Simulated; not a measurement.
# F6Rh2, B3LYP: a self-consistent calculation at fixed positions

Program: an electronic-structure code (development build), plane waves with its own PAW datasets. The cell matches entry 2310599 of the Crystallography Open Database, at 0.971 times its volume per atom.

## Input

Lengths are in Å, energies in eV and positions fractional. Keys for the starting density, mixing and convergence are left out.

```yaml
crystal:
  lattice:
    - [2.206831, -1.578773, -3.991277]
    - [0.0, 2.713408, -3.991277]
    - [3.070632, 1.578773, 3.991277]
  atoms:
    - { symbol: F, position: [0.917, 0.583, 0.75] }
    - { symbol: F, position: [0.25, 0.917, 0.75] }
    - { symbol: F, position: [0.583, 0.25, 0.75] }
    - { symbol: F, position: [0.083, 0.417, 0.25] }
    - { symbol: F, position: [0.75, 0.083, 0.25] }
    - { symbol: F, position: [0.417, 0.75, 0.25] }
    - { symbol: Rh, position: [0.0, 0.0, 0.0] }
    - { symbol: Rh, position: [0.5, 0.5, 0.5] }
kpoints:
  mp_grid: { grid: [3, 3, 2], shift: [0, 0, 0] }
magnetization:
  spin_polarized: false
scf:
  occupations: { method: fermi_dirac }
hamiltonian:
  pseudopotentials: { kind: paw }
  xc: b3lyp
basis:
  ecutwfc: 420
```

## Result

The hybrid ran on the mesh above. Its free energy and density were then corrected to a 5×5×4 mesh, by adding the change that a BLYP run showed between the two meshes.

- Free energy: -17691.8482 eV per cell, -2211.4810 eV per atom (its zero depends on the PAW datasets)
- Valence electrons: 76
- k-points at the start of the run: 8
- Spin: not polarised

Electrons near each atom are the smooth valence density's integral over a sphere (radii in Å: F 0.96, Rh 1.40). The spheres may overlap, only waves up to 11 Å⁻¹ are summed, and the values aren't ionic charges.

| Atom | Electrons |
|---|---|
| F 1 | 6.78 |
| F 2 | 6.78 |
| F 3 | 6.78 |
| F 4 | 6.78 |
| F 5 | 6.78 |
| F 6 | 6.78 |
| Rh 7 | 16.66 |
| Rh 8 | 16.66 |

Long-wave Fourier components of the smooth valence density, as its integral over the cell times exp(-iG·r), in electrons:

| h k l | d, Å | Re | Im |
|---|---|---|---|
| 1 0 -1 | 3.550 | 23.4 | 0.00 |
| 0 1 -1 | 3.550 | 23.4 | 0.00 |
| 1 1 0 | 3.550 | 23.4 | 0.00 |
| 1 0 1 | 2.619 | 18.6 | 0.00 |
| 1 1 -2 | 2.619 | 18.6 | 0.00 |
| 0 1 1 | 2.619 | 18.6 | 0.00 |
| 2 1 -1 | 2.413 | 2.96 | 0.00 |
| 1 2 -1 | 2.413 | 2.96 | 0.00 |
| 1 -1 0 | 2.413 | 2.96 | 0.00 |
| 0 0 2 | 2.241 | -11.0 | 0.00 |
| 2 1 -2 | 2.125 | 22.0 | 0.00 |
| 1 2 -2 | 2.125 | -22.0 | 0.00 |
| 1 -1 -1 | 2.125 | -22.0 | 0.00 |
| 2 1 0 | 2.125 | -22.0 | 0.00 |

This state isn't known to be the ground state.
